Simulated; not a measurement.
# I8Au2LiZn, PBE: a self-consistent calculation at fixed positions

Program: an electronic-structure code (development build), plane waves with its own PAW datasets. The cell is a crystal's, with a point defect. It was generated, and needn't be a real material.

## Input

Lengths are in Å, energies in eV and positions fractional. Keys for the starting density, mixing and convergence are left out.

```yaml
crystal:
  lattice:
    - [10.823824, 0.088567, 6.148883]
    - [0.031079, 4.292294, 0.004918]
    - [-3.569361, -0.01971, 6.241891]
  atoms:
    - { symbol: I, position: [0.116361, 0.972737, 0.317788] }
    - { symbol: I, position: [0.383305, 0.505189, 0.205888] }
    - { symbol: I, position: [0.881684, 0.024382, 0.687737] }
    - { symbol: I, position: [0.629077, 0.525448, 0.827771] }
    - { symbol: Au, position: [0.995798, 0.976439, 0.997425] }
    - { symbol: Au, position: [0.497088, 0.536413, 0.505998] }
    - { symbol: I, position: [0.133886, 0.339796, 0.842351] }
    - { symbol: I, position: [0.369185, 0.832978, 0.648744] }
    - { symbol: I, position: [0.859887, 0.689541, 0.167949] }
    - { symbol: I, position: [0.650971, 0.170116, 0.34676] }
    - { symbol: Li, position: [0.992163, 0.528385, 0.523668] }
    - { symbol: Zn, position: [0.496988, 0.978045, 0.002834] }
kpoints:
  mp_grid: { grid: [2, 4, 3], shift: [0.5, 0.5, 0.0] }
magnetization:
  spin_polarized: false
scf:
  occupations: { method: fermi_dirac }
  lower_state_search: "off"
hamiltonian:
  pseudopotentials: { kind: paw }
  xc: pbe
basis:
  ecutwfc: 420
```

## Result

- Free energy: -89927.2811 eV per cell, -7493.9401 eV per atom (its zero depends on the PAW datasets)
- Energy extrapolated to zero smearing: -89927.2118 eV per cell
- Valence electrons: 189
- k-points at the start of the run: 12
- Spin: not polarised

Electrons near each atom are the smooth valence density's integral over a sphere (radii in Å: I 1.40, Au 1.40, Li 1.40, Zn 1.40). The spheres may overlap, only waves up to 11 Å⁻¹ are summed, and the values aren't ionic charges.

| Atom | Electrons |
|---|---|
| I 1 | 15.07 |
| I 2 | 15.09 |
| I 3 | 15.12 |
| I 4 | 15.04 |
| Au 5 | 18.00 |
| Au 6 | 18.16 |
| I 7 | 15.12 |
| I 8 | 15.34 |
| I 9 | 15.19 |
| I 10 | 15.07 |
| Li 11 | 2.53 |
| Zn 12 | 10.82 |

Long-wave Fourier components of the smooth valence density, as its integral over the cell times exp(-iG·r), in electrons:

| h k l | d, Å | Re | Im |
|---|---|---|---|
| 1 0 0 | 12.447 | -7.29 | 2.87 |
| 0 0 1 | 7.190 | 5.77 | -0.65 |
| 1 0 -1 | 6.234 | 24.3 | 1.34 |
| 2 0 0 | 6.224 | 40.0 | 2.59 |
| 1 0 1 | 6.219 | 25.2 | 2.97 |
| 2 0 -1 | 4.712 | 6.32 | -5.78 |
| 2 0 1 | 4.699 | 9.12 | -0.84 |
| 0 1 0 | 4.292 | 8.54 | 10.9 |
| 3 0 0 | 4.149 | -5.21 | -7.60 |
| 1 1 0 | 4.075 | 39.0 | -2.56 |
| 1 -1 0 | 4.040 | 35.7 | 5.87 |
| 0 1 -1 | 3.694 | 4.16 | 1.34 |
| 0 1 1 | 3.677 | 10.5 | -0.47 |
| 3 0 -1 | 3.598 | 18.6 | 3.72 |

This state isn't known to be the ground state.
